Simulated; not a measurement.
# OCNH4, HSE06: a self-consistent calculation at fixed positions

Program: an electronic-structure code (development build), plane waves with its own PAW datasets. The system is an isolated atom, molecule or cluster in a periodic box.

## Input

Lengths are in Å, energies in eV and positions fractional. Keys for the starting density, mixing and convergence are left out.

```yaml
crystal:
  lattice:
    - [10.658424, 0.0, 0.0]
    - [0.0, 11.695634, 0.0]
    - [0.0, 0.0, 10.925822]
  atoms:
    - { symbol: O, position: [0.579985625, 0.46852334, 0.472756974] }
    - { symbol: C, position: [0.499122546, 0.561114615, 0.476572021] }
    - { symbol: "N", position: [0.515392461, 0.365067905, 0.501949968], spin: 1.0 }
    - { symbol: H, position: [0.455946716, 0.567087626, 0.563433342] }
    - { symbol: H, position: [0.420014375, 0.541641511, 0.410292664] }
    - { symbol: H, position: [0.543415088, 0.634932095, 0.453648699] }
    - { symbol: H, position: [0.477347182, 0.383730685, 0.589707336] }
kpoints:
  mp_grid: { grid: [1, 1, 1], shift: [0, 0, 0] }
magnetization:
  spin_polarized: true
scf:
  occupations: { method: fermi_dirac, width: 0.0486 }
hamiltonian:
  pseudopotentials: { kind: paw }
  xc: hse06
basis:
  ecutwfc: 420
```

## Result

- Free energy: -1262.1485 eV per cell, -180.3069 eV per atom (its zero depends on the PAW datasets)
- Valence electrons: 19
- k-points at the start of the run: 1
- Spin: collinear
- Total spin moment of the cell: about 1.0 μB

Electrons near each atom are the smooth valence density's integral over a sphere (radii in Å: O 0.95, C 1.06, N 1.02, H 0.66). The spheres may overlap, only waves up to 11 Å⁻¹ are summed, and the values aren't ionic charges. The spin moments are the program's own, from other spheres that don't overlap.

| Atom | Electrons | Spin moment, μB |
|---|---|---|
| O 1 | 5.95 | 0.08 |
| C 2 | 4.94 | 0.00 |
| N 3 | 4.97 | 0.26 |
| H 4 | 0.93 | 0.00 |
| H 5 | 0.84 | 0.00 |
| H 6 | 0.98 | 0.00 |
| H 7 | 0.91 | -0.01 |

Long-wave Fourier components of the smooth valence density, as its integral over the cell times exp(-iG·r), in electrons:

| h k l | d, Å | Re | Im |
|---|---|---|---|
| 0 1 0 | 11.696 | -15.7 | -2.77 |
| 0 0 1 | 10.926 | -17.9 | -1.53 |
| 1 0 0 | 10.658 | -17.4 | 2.79 |
| 0 1 1 | 7.984 | 15.2 | 4.15 |
| 0 1 -1 | 7.984 | 14.3 | 1.23 |
| 1 1 0 | 7.878 | 15.1 | 0.08 |
| 1 -1 0 | 7.878 | 13.3 | -5.06 |
| 1 0 1 | 7.629 | 16.8 | -1.45 |
| 1 0 -1 | 7.629 | 15.9 | -4.05 |
| 1 1 1 | 6.390 | -15.1 | -1.39 |
| 1 1 -1 | 6.390 | -13.4 | 1.32 |
| 1 -1 1 | 6.390 | -12.5 | 3.82 |
| 1 -1 -1 | 6.390 | -12.6 | 6.09 |
| 0 2 0 | 5.848 | 8.27 | 3.05 |

This state isn't known to be the ground state.
